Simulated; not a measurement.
# C2, a composed functional: a self-consistent calculation at fixed positions

Program: an electronic-structure code (development build), plane waves with its own PAW datasets. The system is an isolated atom, molecule or cluster in a periodic box.

## Input

Lengths are in Å, energies in eV and positions fractional. Keys for the starting density, mixing and convergence are left out.

```yaml
crystal:
  lattice:
    - [10.238697, 0.0, 0.0]
    - [0.0, 10.238697, 0.0]
    - [0.0, 0.0, 10.238697]
  atoms:
    - { symbol: C, position: [0.5, 0.5, 0.421825594], spin: -0.11 }
    - { symbol: C, position: [0.5, 0.5, 0.578174406], spin: -0.11 }
kpoints:
  mp_grid: { grid: [1, 1, 1], shift: [0.0, 0.0, 0.0] }
magnetization:
  spin_polarized: true
scf:
  occupations: { method: fermi_dirac }
  lower_state_search: "off"
hamiltonian:
  pseudopotentials: { kind: paw }
  xc: { exchange: { rpbe: 0.39, pbe: 0.61 }, correlation: lda }
basis:
  ecutwfc: 420
```

## Result

- Free energy: -504.2554 eV per cell, -252.1277 eV per atom (its zero depends on the PAW datasets)
- Valence electrons: 8
- Spin: collinear
- Total spin moment of the cell: about -2.0 μB

Electrons near each atom are the smooth valence density's integral over a sphere (radii in Å: C 1.06). The spheres may overlap, only waves up to 11 Å⁻¹ are summed, and the values aren't ionic charges. The spin moments are the program's own, from other spheres that don't overlap.

| Atom | Electrons | Spin moment, μB |
|---|---|---|
| C 1 | 3.26 | -0.41 |
| C 2 | 3.26 | -0.41 |

Long-wave Fourier components of the smooth valence density, as its integral over the cell times exp(-iG·r), in electrons:

| h k l | d, Å | Re | Im |
|---|---|---|---|
| 0 0 1 | 10.239 | -6.54 | 0.00 |
| 0 1 0 | 10.239 | -7.57 | 0.00 |
| 1 0 0 | 10.239 | -7.57 | 0.00 |
| 0 1 1 | 7.240 | 6.20 | 0.00 |
| 0 1 -1 | 7.240 | 6.20 | 0.00 |
| 1 0 1 | 7.240 | 6.20 | 0.00 |
| 1 0 -1 | 7.240 | 6.20 | 0.00 |
| 1 1 0 | 7.240 | 7.17 | 0.00 |
| 1 -1 0 | 7.240 | 7.17 | 0.00 |
| 1 1 1 | 5.911 | -5.88 | 0.00 |
| 1 1 -1 | 5.911 | -5.88 | 0.00 |
| 1 -1 1 | 5.911 | -5.88 | 0.00 |
| 1 -1 -1 | 5.911 | -5.88 | 0.00 |
| 0 0 2 | 5.119 | 3.26 | 0.00 |

This state isn't known to be the ground state.
